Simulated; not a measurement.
# Pd6Mn2, r2SCAN with spin-orbit coupling: a self-consistent calculation at fixed positions

Program: an electronic-structure code (development build), plane waves with its own PAW datasets. The cell is strained, with displaced atoms. It was generated, and needn't be a real material.

## Input

Lengths are in Å, energies in eV and positions fractional. Keys for the starting density, mixing and convergence are left out.

```yaml
crystal:
  lattice:
    - [0.031858, 3.965254, 0.042436]
    - [3.911752, 0.031858, 0.031418]
    - [1.909595, 1.91453, -7.612574]
  atoms:
    - { symbol: Pd, position: [0.759997, 0.251394, 0.504267] }
    - { symbol: Pd, position: [0.22889, 0.749889, 0.498836] }
    - { symbol: Pd, position: [0.48256, 0.008737, 0.004155] }
    - { symbol: Pd, position: [0.977876, 0.513907, 0.998037] }
    - { symbol: Pd, position: [0.373188, 0.382471, 0.251025] }
    - { symbol: Pd, position: [0.644254, 0.60923, 0.753146] }
    - { symbol: Mn, position: [0.131168, 0.115465, 0.758517] }
    - { symbol: Mn, position: [0.873512, 0.876372, 0.246488] }
kpoints:
  mp_grid: { grid: [5, 5, 3], shift: [0.5, 0.5, 0.0] }
magnetization:
  noncollinear: true
  spin_orbit: true
scf:
  occupations: { method: gaussian, width: 0.0175 }
hamiltonian:
  pseudopotentials: { kind: paw_fr }
  xc: r2scan
basis:
  ecutwfc: 500
```

## Result

- Free energy: -49673.1592 eV per cell, -6209.1449 eV per atom (its zero depends on the PAW datasets)
- Energy extrapolated to zero smearing: -49673.1583 eV per cell
- Valence electrons: 138
- k-points at the start of the run: 38
- Spin: spinor wavefunctions, with every site's spin moment under 0.01 μB

Electrons near each atom are the smooth valence density's integral over a sphere (radii in Å: Pd 1.40, Mn 1.40). The spheres may overlap, only waves up to 11 Å⁻¹ are summed, and the values aren't ionic charges.

| Atom | Electrons |
|---|---|
| Pd 1 | 17.36 |
| Pd 2 | 17.36 |
| Pd 3 | 17.40 |
| Pd 4 | 17.41 |
| Pd 5 | 17.37 |
| Pd 6 | 17.39 |
| Mn 7 | 14.31 |
| Mn 8 | 14.30 |

Long-wave Fourier components of the smooth valence density, as its integral over the cell times exp(-iG·r), in electrons:

| h k l | d, Å | Re | Im |
|---|---|---|---|
| 0 0 1 | 7.647 | 1.27 | 0.08 |
| 1 0 0 | 3.858 | 0.88 | 1.24 |
| 0 0 2 | 3.824 | 3.80 | 0.55 |
| 1 0 1 | 3.817 | -6.22 | 1.70 |
| 0 1 0 | 3.804 | -3.54 | 0.35 |
| 0 1 1 | 3.775 | -0.67 | -0.15 |
| 1 0 -1 | 3.163 | 1.27 | -0.98 |
| 0 1 -1 | 3.127 | 1.44 | 0.89 |
| 1 0 2 | 3.097 | 5.07 | 0.67 |
| 0 1 2 | 3.080 | 2.56 | -0.42 |
| 1 1 1 | 2.807 | -2.03 | -2.50 |
| 1 -1 0 | 2.762 | -1.90 | -7.61 |
| 1 1 0 | 2.658 | 0.25 | -0.47 |
| 1 1 2 | 2.612 | 1.19 | -0.61 |

A later search on this cell and these settings reached a state 755 meV per atom lower, so the state above isn't the ground state.
